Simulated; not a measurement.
# GdBPd3, r2SCAN: a self-consistent calculation at fixed positions

Program: an electronic-structure code (development build), plane waves with its own PAW datasets. The cell is a known structure type with other elements put in, then strained and with its atoms displaced. It was generated, and needn't be a real material.

## Input

Lengths are in Å, energies in eV and positions fractional. Keys for the starting density, mixing and convergence are left out.

```yaml
crystal:
  lattice:
    - [4.219167, -0.013581, -0.000617]
    - [-0.013581, 4.219827, 0.003819]
    - [-0.000617, 0.003819, 4.186732]
  atoms:
    - { symbol: Gd, position: [0.012532, 0.985815, 0.999475] }
    - { symbol: B, position: [0.502374, 0.501571, 0.503424] }
    - { symbol: Pd, position: [0.99644, 0.503868, 0.489489] }
    - { symbol: Pd, position: [0.51893, 0.006501, 0.503938] }
    - { symbol: Pd, position: [0.501381, 0.490443, 0.998178] }
kpoints:
  mp_grid: { grid: [4, 4, 4], shift: [0.5, 0.0, 0.5] }
magnetization:
  spin_polarized: false
scf:
  occupations: { method: fermi_dirac }
  lower_state_search: standard
hamiltonian:
  pseudopotentials: { kind: paw }
  xc: r2scan
basis:
  ecutwfc: 500
```

## Result

- Free energy: -30454.8351 eV per cell, -6090.9670 eV per atom (its zero depends on the PAW datasets)
- Energy extrapolated to zero smearing: -30454.7244 eV per cell
- Valence electrons: 75
- k-points at the start of the run: 32
- Spin: not polarised

Electrons near each atom are the smooth valence density's integral over a sphere (radii in Å: Gd 1.40, B 1.15, Pd 1.40). The spheres may overlap, only waves up to 11 Å⁻¹ are summed, and the values aren't ionic charges.

| Atom | Electrons |
|---|---|
| Gd 1 | 15.95 |
| B 2 | 3.28 |
| Pd 3 | 17.62 |
| Pd 4 | 17.62 |
| Pd 5 | 17.63 |

Long-wave Fourier components of the smooth valence density, as its integral over the cell times exp(-iG·r), in electrons:

| h k l | d, Å | Re | Im |
|---|---|---|---|
| 0 1 0 | 4.220 | -3.07 | 0.11 |
| 1 0 0 | 4.219 | -2.98 | 1.13 |
| 0 0 1 | 4.187 | -2.99 | -0.34 |
| 1 -1 0 | 2.993 | 0.07 | -2.20 |
| 0 1 1 | 2.975 | 0.19 | 1.34 |
| 1 1 0 | 2.974 | 0.32 | 2.55 |
| 1 0 -1 | 2.972 | 0.11 | -1.20 |
| 1 0 1 | 2.971 | 0.08 | -3.57 |
| 0 1 -1 | 2.969 | 0.11 | -0.51 |
| 1 -1 -1 | 2.437 | 36.2 | -2.94 |
| 1 -1 1 | 2.433 | 36.1 | -1.82 |
| 1 1 1 | 2.426 | 36.0 | -0.38 |
| 1 1 -1 | 2.423 | 36.1 | -1.49 |
| 0 2 0 | 2.110 | 31.5 | 1.17 |

This state isn't known to be the ground state.
